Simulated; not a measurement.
# FBrTl2O4, a composed functional: a self-consistent calculation at fixed positions

Program: an electronic-structure code (development build), plane waves with its own PAW datasets. The cell is a known structure type with other elements put in, at an estimated volume. It was generated, and needn't be a real material.

## Input

Lengths are in Å, energies in eV and positions fractional. Keys for the starting density, mixing and convergence are left out.

```yaml
crystal:
  lattice:
    - [3.737872, 0.0, 0.0]
    - [0.0, 3.737872, 0.0]
    - [0.0, 0.0, 8.826429]
  atoms:
    - { symbol: F, position: [0.0, 0.0, 0.0] }
    - { symbol: Br, position: [0.0, 0.0, 0.5] }
    - { symbol: Tl, position: [0.5, 0.5, 0.7277] }
    - { symbol: Tl, position: [0.5, 0.5, 0.2723] }
    - { symbol: O, position: [0.5, 0.0, 0.85] }
    - { symbol: O, position: [0.0, 0.5, 0.85] }
    - { symbol: O, position: [0.5, 0.0, 0.15] }
    - { symbol: O, position: [0.0, 0.5, 0.15] }
kpoints:
  mp_grid: { grid: [5, 5, 2], shift: [0.5, 0.5, 0.0] }
magnetization:
  spin_polarized: false
scf:
  occupations: { method: fermi_dirac }
  lower_state_search: "off"
hamiltonian:
  pseudopotentials: { kind: paw }
  xc: { exchange: { rpbe: 0.24, rpw86: 0.76 }, correlation: pbesol }
basis:
  ecutwfc: 420
```

## Result

- Free energy: -28963.1697 eV per cell, -3620.3962 eV per atom (its zero depends on the PAW datasets)
- Energy extrapolated to zero smearing: -28962.9904 eV per cell
- Valence electrons: 64
- k-points at the start of the run: 12
- Spin: not polarised

Electrons near each atom are the smooth valence density's integral over a sphere (radii in Å: F 0.96, Br 1.40, Tl 1.40, O 0.95). The spheres may overlap, only waves up to 11 Å⁻¹ are summed, and the values aren't ionic charges.

| Atom | Electrons |
|---|---|
| F 1 | 6.37 |
| Br 2 | 6.02 |
| Tl 3 | 11.36 |
| Tl 4 | 11.36 |
| O 5 | 5.39 |
| O 6 | 5.39 |
| O 7 | 5.39 |
| O 8 | 5.39 |

Long-wave Fourier components of the smooth valence density, as its integral over the cell times exp(-iG·r), in electrons:

| h k l | d, Å | Re | Im |
|---|---|---|---|
| 0 0 1 | 8.826 | 10.9 | 0.00 |
| 0 0 2 | 4.413 | -13.4 | 0.00 |
| 0 1 0 | 3.738 | -6.72 | 0.00 |
| 1 0 0 | 3.738 | -6.72 | 0.00 |
| 0 1 1 | 3.442 | 4.36 | 0.00 |
| 0 1 -1 | 3.442 | 4.36 | 0.00 |
| 1 0 1 | 3.442 | 4.36 | 0.00 |
| 1 0 -1 | 3.442 | 4.36 | 0.00 |
| 0 0 3 | 2.942 | -8.18 | 0.00 |
| 0 1 2 | 2.852 | 20.3 | 0.00 |
| 0 1 -2 | 2.852 | 20.3 | 0.00 |
| 1 0 2 | 2.852 | 20.3 | 0.00 |
| 1 0 -2 | 2.852 | 20.3 | 0.00 |
| 1 1 0 | 2.643 | 3.04 | 0.00 |

This state isn't known to be the ground state.
